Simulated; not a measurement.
# BaHGa2, a composed functional: a self-consistent calculation at fixed positions

Program: an electronic-structure code (development build), plane waves with its own PAW datasets. The cell is a known structure type with other elements put in, then strained and with its atoms displaced. It was generated, and needn't be a real material.

## Input

Lengths are in Å, energies in eV and positions fractional. Keys for the starting density, mixing and convergence are left out.

```yaml
crystal:
  lattice:
    - [4.263348, -0.011526, -0.015162]
    - [-2.141656, 3.715921, -0.001393]
    - [-0.018577, -0.012697, 5.249828]
  atoms:
    - { symbol: Ba, position: [0.076815, 0.054779, 0.015817] }
    - { symbol: H, position: [0.676791, 0.387994, 0.856794] }
    - { symbol: Ga, position: [0.40397, 0.764487, 0.419119] }
    - { symbol: Ga, position: [0.673369, 0.353715, 0.541656] }
kpoints:
  mp_grid: { grid: [3, 3, 2], shift: [0, 0, 0] }
magnetization:
  spin_polarized: false
scf:
  occupations: { method: cold, width: 0.2517 }
hamiltonian:
  pseudopotentials: { kind: paw }
  xc:
    exchange: pbe
    correlation: pbe
    exx: { coeff: 0.272, omega: 0.285 }
basis:
  ecutwfc: 420
```

## Result

The hybrid ran on the mesh above. Its free energy and density were then corrected to a 5×5×4 mesh, by adding the change that a PBE run showed between the two meshes.

- Free energy: -13538.5118 eV per cell, -3384.6279 eV per atom (its zero depends on the PAW datasets)
- Valence electrons: 37
- k-points at the start of the run: 10
- Spin: not polarised

Electrons near each atom are the smooth valence density's integral over a sphere (radii in Å: Ba 1.40, H 0.66, Ga 1.40). The spheres may overlap, only waves up to 11 Å⁻¹ are summed, and the values aren't ionic charges.

| Atom | Electrons |
|---|---|
| Ba 1 | 7.42 |
| H 2 | 0.69 |
| Ga 3 | 12.14 |
| Ga 4 | 12.23 |

Long-wave Fourier components of the smooth valence density, as its integral over the cell times exp(-iG·r), in electrons:

| h k l | d, Å | Re | Im |
|---|---|---|---|
| 0 0 1 | 5.250 | -13.6 | -2.60 |
| 0 1 0 | 3.710 | -1.34 | -0.04 |
| 1 -1 0 | 3.705 | -6.24 | -2.78 |
| 1 0 0 | 3.688 | -9.19 | 1.70 |
| 0 1 -1 | 3.037 | 0.91 | 0.19 |
| 1 -1 -1 | 3.033 | 6.06 | -0.43 |
| 1 0 -1 | 3.030 | 18.8 | -6.50 |
| 0 1 1 | 3.023 | 14.1 | -4.90 |
| 1 -1 1 | 3.022 | 18.2 | 2.36 |
| 1 0 1 | 3.006 | 8.12 | -2.43 |
| 0 0 2 | 2.625 | 14.0 | 3.11 |
| 0 1 -2 | 2.148 | 6.75 | -3.74 |
| 1 0 -2 | 2.147 | -11.0 | 6.60 |
| 1 -1 -2 | 2.146 | 3.82 | -0.07 |

This state isn't known to be the ground state.
